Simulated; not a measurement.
# ReO2, a composed functional: a self-consistent calculation at fixed positions

Program: an electronic-structure code (development build), plane waves with its own PAW datasets. The system is an isolated atom, molecule or cluster in a periodic box.

## Input

Lengths are in Å, energies in eV and positions fractional. Keys for the starting density, mixing and convergence are left out.

```yaml
crystal:
  lattice:
    - [12.02928, 0.0, 0.0]
    - [0.0, 11.558705, 0.0]
    - [0.0, 0.0, 12.592398]
  atoms:
    - { symbol: Re, position: [0.465391557, 0.441423719, 0.447241815] }
    - { symbol: O, position: [0.424155623, 0.456438383, 0.594812147] }
    - { symbol: O, position: [0.575844377, 0.558576281, 0.405187853] }
kpoints:
  mp_grid: { grid: [1, 1, 1], shift: [0.0, 0.0, 0.0] }
magnetization:
  spin_polarized: false
scf:
  occupations: { method: fermi_dirac }
  lower_state_search: "off"
hamiltonian:
  pseudopotentials: { kind: paw }
  xc: { exchange: r2scan, correlation: pbe }
total_charge: -1
basis:
  ecutwfc: 500
```

## Result

- Free energy: -12010.3960 eV per cell, -4003.4653 eV per atom (its zero depends on the PAW datasets)
- Energy extrapolated to zero smearing: -12010.3838 eV per cell
- Valence electrons: 28
- k-points at the start of the run: 1
- Spin: not polarised

Electrons near each atom are the smooth valence density's integral over a sphere (radii in Å: Re 1.40, O 0.95). The spheres may overlap, only waves up to 11 Å⁻¹ are summed, and the values aren't ionic charges.

| Atom | Electrons |
|---|---|
| Re 1 | 13.36 |
| O 2 | 5.52 |
| O 3 | 5.49 |

Long-wave Fourier components of the smooth valence density, as its integral over the cell times exp(-iG·r), in electrons:

| h k l | d, Å | Re | Im |
|---|---|---|---|
| 0 0 1 | 12.592 | -24.1 | -4.76 |
| 1 0 0 | 12.029 | -25.1 | -3.11 |
| 0 1 0 | 11.559 | -25.2 | -4.61 |
| 1 0 1 | 8.698 | 23.9 | 7.16 |
| 1 0 -1 | 8.698 | 19.5 | -1.60 |
| 0 1 1 | 8.515 | 22.2 | 8.33 |
| 0 1 -1 | 8.515 | 21.1 | 0.14 |
| 1 1 0 | 8.335 | 19.9 | 7.22 |
| 1 -1 0 | 8.335 | 25.4 | -1.45 |
| 1 1 1 | 6.950 | -19.6 | -9.89 |
| 1 1 -1 | 6.950 | -14.8 | -3.25 |
| 1 -1 1 | 6.950 | -23.5 | -2.83 |
| 1 -1 -1 | 6.950 | -20.2 | 5.65 |
| 0 0 2 | 6.296 | 14.3 | 7.93 |

This state isn't known to be the ground state.
